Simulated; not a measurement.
# CRh2B2La, PBE: a self-consistent calculation at fixed positions

Program: an electronic-structure code (development build), plane waves with its own PAW datasets. The cell is a known structure type with other elements put in, then strained and with its atoms displaced. It was generated, and needn't be a real material.

## Input

Lengths are in Å, energies in eV and positions fractional. Keys for the starting density, mixing and convergence are left out.

```yaml
crystal:
  lattice:
    - [-0.005808, 3.927958, -0.004743]
    - [3.873428, -0.005808, 0.045019]
    - [1.874206, 1.967355, -5.191858]
  atoms:
    - { symbol: C, position: [0.998873, 0.006905, 0.99014] }
    - { symbol: Rh, position: [0.753117, 0.240958, 0.499434] }
    - { symbol: Rh, position: [0.253991, 0.7467, 0.499386] }
    - { symbol: B, position: [0.153371, 0.151304, 0.705384] }
    - { symbol: B, position: [0.849881, 0.845755, 0.2923] }
    - { symbol: La, position: [0.499538, 0.502426, 0.995177] }
kpoints:
  mp_grid: { grid: [5, 5, 4], shift: [0.0, 0.5, 0.5] }
magnetization:
  spin_polarized: false
scf:
  occupations: { method: fermi_dirac }
  lower_state_search: "off"
hamiltonian:
  pseudopotentials: { kind: paw }
  xc: pbe
basis:
  ecutwfc: 420
```

## Result

- Free energy: -19622.1325 eV per cell, -3270.3554 eV per atom (its zero depends on the PAW datasets)
- Energy extrapolated to zero smearing: -19622.0955 eV per cell
- Valence electrons: 55
- k-points at the start of the run: 50
- Spin: not polarised

Electrons near each atom are the smooth valence density's integral over a sphere (radii in Å: C 1.06, Rh 1.40, B 1.15, La 1.40). The spheres may overlap, only waves up to 11 Å⁻¹ are summed, and the values aren't ionic charges.

| Atom | Electrons |
|---|---|
| C 1 | 4.10 |
| Rh 2 | 16.55 |
| Rh 3 | 16.55 |
| B 4 | 3.38 |
| B 5 | 3.20 |
| La 6 | 8.24 |

Long-wave Fourier components of the smooth valence density, as its integral over the cell times exp(-iG·r), in electrons:

| h k l | d, Å | Re | Im |
|---|---|---|---|
| 0 0 1 | 5.211 | -19.2 | 0.33 |
| 1 0 1 | 3.678 | -0.23 | 0.02 |
| 1 0 0 | 3.673 | -0.55 | -0.03 |
| 0 1 0 | 3.658 | -0.05 | -0.02 |
| 0 1 1 | 3.603 | -0.66 | 0.00 |
| 1 -1 0 | 2.762 | -11.8 | 1.35 |
| 1 1 1 | 2.754 | -11.8 | -0.27 |
| 0 1 -1 | 2.616 | -3.37 | -0.12 |
| 0 0 2 | 2.606 | 22.0 | 0.57 |
| 1 0 2 | 2.605 | -2.99 | 0.09 |
| 1 0 -1 | 2.599 | -2.91 | -0.01 |
| 0 1 2 | 2.557 | -2.45 | 0.02 |
| 1 -1 1 | 2.459 | 21.6 | -0.64 |
| 1 1 0 | 2.450 | 21.4 | 0.17 |

This state isn't known to be the ground state.
